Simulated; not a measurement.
# HgW2, a composed functional: a self-consistent calculation at fixed positions

Program: an electronic-structure code (development build), plane waves with its own PAW datasets. The cell is a known structure type with other elements put in, then strained and with its atoms displaced. It was generated, and needn't be a real material.

## Input

Lengths are in Å, energies in eV and positions fractional. Keys for the starting density, mixing and convergence are left out.

```yaml
crystal:
  lattice:
    - [-2.142932, 2.1867, 2.793228]
    - [2.074629, -2.135168, 2.695549]
    - [2.222381, 2.214616, -2.751223]
  atoms:
    - { symbol: Hg, position: [0.976903, 0.014349, 0.017839] }
    - { symbol: W, position: [0.719555, 0.202708, 0.427788] }
    - { symbol: W, position: [0.342092, 0.73942, 0.583453] }
kpoints:
  mp_grid: { grid: [5, 5, 6], shift: [0.0, 0.0, 0.5] }
magnetization:
  spin_polarized: false
scf:
  occupations: { method: fermi_dirac }
  lower_state_search: "off"
hamiltonian:
  pseudopotentials: { kind: paw }
  xc: { exchange: rpbe, correlation: none }
basis:
  ecutwfc: 420
```

## Result

- Free energy: -34233.6795 eV per cell, -11411.2265 eV per atom (its zero depends on the PAW datasets)
- Energy extrapolated to zero smearing: -34233.6492 eV per cell
- Valence electrons: 48
- k-points at the start of the run: 75
- Spin: not polarised

Electrons near each atom are the smooth valence density's integral over a sphere (radii in Å: Hg 1.40, W 1.40). The spheres may overlap, only waves up to 11 Å⁻¹ are summed, and the values aren't ionic charges.

| Atom | Electrons |
|---|---|
| Hg 1 | 19.85 |
| W 2 | 12.90 |
| W 3 | 13.02 |

Long-wave Fourier components of the smooth valence density, as its integral over the cell times exp(-iG·r), in electrons:

| h k l | d, Å | Re | Im |
|---|---|---|---|
| 1 0 0 | 3.465 | 7.26 | 3.25 |
| 1 0 -1 | 3.425 | 11.5 | 3.77 |
| 0 1 -1 | 3.399 | 19.7 | 1.64 |
| 0 1 0 | 3.340 | 15.3 | -0.88 |
| 0 0 1 | 3.131 | -0.79 | -0.96 |
| 1 -1 0 | 3.017 | -1.12 | 8.19 |
| 1 1 -1 | 2.743 | -1.82 | 1.61 |
| 1 -1 1 | 2.199 | 15.0 | -1.61 |
| 1 -1 -1 | 2.147 | 16.3 | 0.02 |
| 1 1 -2 | 2.068 | 15.2 | 2.67 |
| 2 0 -1 | 2.063 | 14.8 | 0.47 |
| 1 1 0 | 2.058 | 15.2 | 0.36 |
| 0 2 -1 | 1.998 | 14.6 | 2.44 |
| 1 0 1 | 1.872 | 11.8 | -0.96 |

This state isn't known to be the ground state.
